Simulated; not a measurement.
# Li4Ir4Si4, PBE: a self-consistent calculation at fixed positions

Program: an electronic-structure code (development build), plane waves with its own PAW datasets. The cell is a known structure type with other elements put in, then strained and with its atoms displaced. It was generated, and needn't be a real material.

## Input

Lengths are in Å, energies in eV and positions fractional. Keys for the starting density, mixing and convergence are left out.

```yaml
crystal:
  lattice:
    - [-0.07584, 5.177736, 3.371842]
    - [0.042472, -5.192641, 3.394151]
    - [5.773604, -0.060182, -3.411547]
  atoms:
    - { symbol: Li, position: [0.492532, 0.469783, 0.962986] }
    - { symbol: Li, position: [0.002874, 0.499754, 0.466594] }
    - { symbol: Li, position: [0.98011, 0.505569, 0.016428] }
    - { symbol: Li, position: [0.006243, 0.001463, 0.49303] }
    - { symbol: Ir, position: [0.524141, 0.276767, 0.533074] }
    - { symbol: Ir, position: [0.253352, 0.023054, 0.00239] }
    - { symbol: Ir, position: [0.494385, 0.732437, 0.483883] }
    - { symbol: Ir, position: [0.753907, 0.020901, 0.001062] }
    - { symbol: Si, position: [0.18058, 0.26787, 0.242264] }
    - { symbol: Si, position: [0.529637, 0.953561, 0.232357] }
    - { symbol: Si, position: [0.785331, 0.715923, 0.74915] }
    - { symbol: Si, position: [0.446241, 0.059046, 0.757415] }
kpoints:
  mp_grid: { grid: [4, 4, 3], shift: [0.0, 0.0, 0.5] }
magnetization:
  spin_polarized: false
scf:
  occupations: { method: fermi_dirac }
  lower_state_search: "off"
hamiltonian:
  pseudopotentials: { kind: paw }
  xc: pbe
basis:
  ecutwfc: 420
```

## Result

- Free energy: -51108.2754 eV per cell, -4259.0229 eV per atom (its zero depends on the PAW datasets)
- Energy extrapolated to zero smearing: -51108.2046 eV per cell
- Valence electrons: 96
- k-points at the start of the run: 26
- Spin: not polarised

Electrons near each atom are the smooth valence density's integral over a sphere (radii in Å: Li 1.40, Ir 1.40, Si 1.40). The spheres may overlap, only waves up to 11 Å⁻¹ are summed, and the values aren't ionic charges.

| Atom | Electrons |
|---|---|
| Li 1 | 2.74 |
| Li 2 | 2.65 |
| Li 3 | 2.67 |
| Li 4 | 2.66 |
| Ir 5 | 16.25 |
| Ir 6 | 16.45 |
| Ir 7 | 16.19 |
| Ir 8 | 16.44 |
| Si 9 | 4.37 |
| Si 10 | 3.97 |
| Si 11 | 4.35 |
| Si 12 | 4.15 |

Long-wave Fourier components of the smooth valence density, as its integral over the cell times exp(-iG·r), in electrons:

| h k l | d, Å | Re | Im |
|---|---|---|---|
| 0 0 1 | 5.756 | 0.94 | 0.95 |
| 1 -1 0 | 5.184 | 1.85 | -0.99 |
| 1 0 -1 | 5.118 | 26.7 | 1.90 |
| 0 1 0 | 5.101 | 23.2 | -4.43 |
| 0 1 -1 | 5.083 | 26.3 | -3.81 |
| 1 0 0 | 5.034 | -26.3 | 1.47 |
| 1 -1 -1 | 3.897 | -8.98 | -1.98 |
| 1 -1 1 | 3.808 | 6.41 | 0.62 |
| 1 1 -1 | 3.383 | -1.35 | -0.49 |
| 1 0 -2 | 3.206 | -15.1 | -0.70 |
| 0 1 1 | 3.186 | 21.9 | -4.11 |
| 0 1 -2 | 3.173 | 19.0 | -1.06 |
| 1 0 1 | 3.144 | 14.5 | -3.40 |
| 1 -2 0 | 2.990 | 21.2 | 0.70 |

This state isn't known to be the ground state.
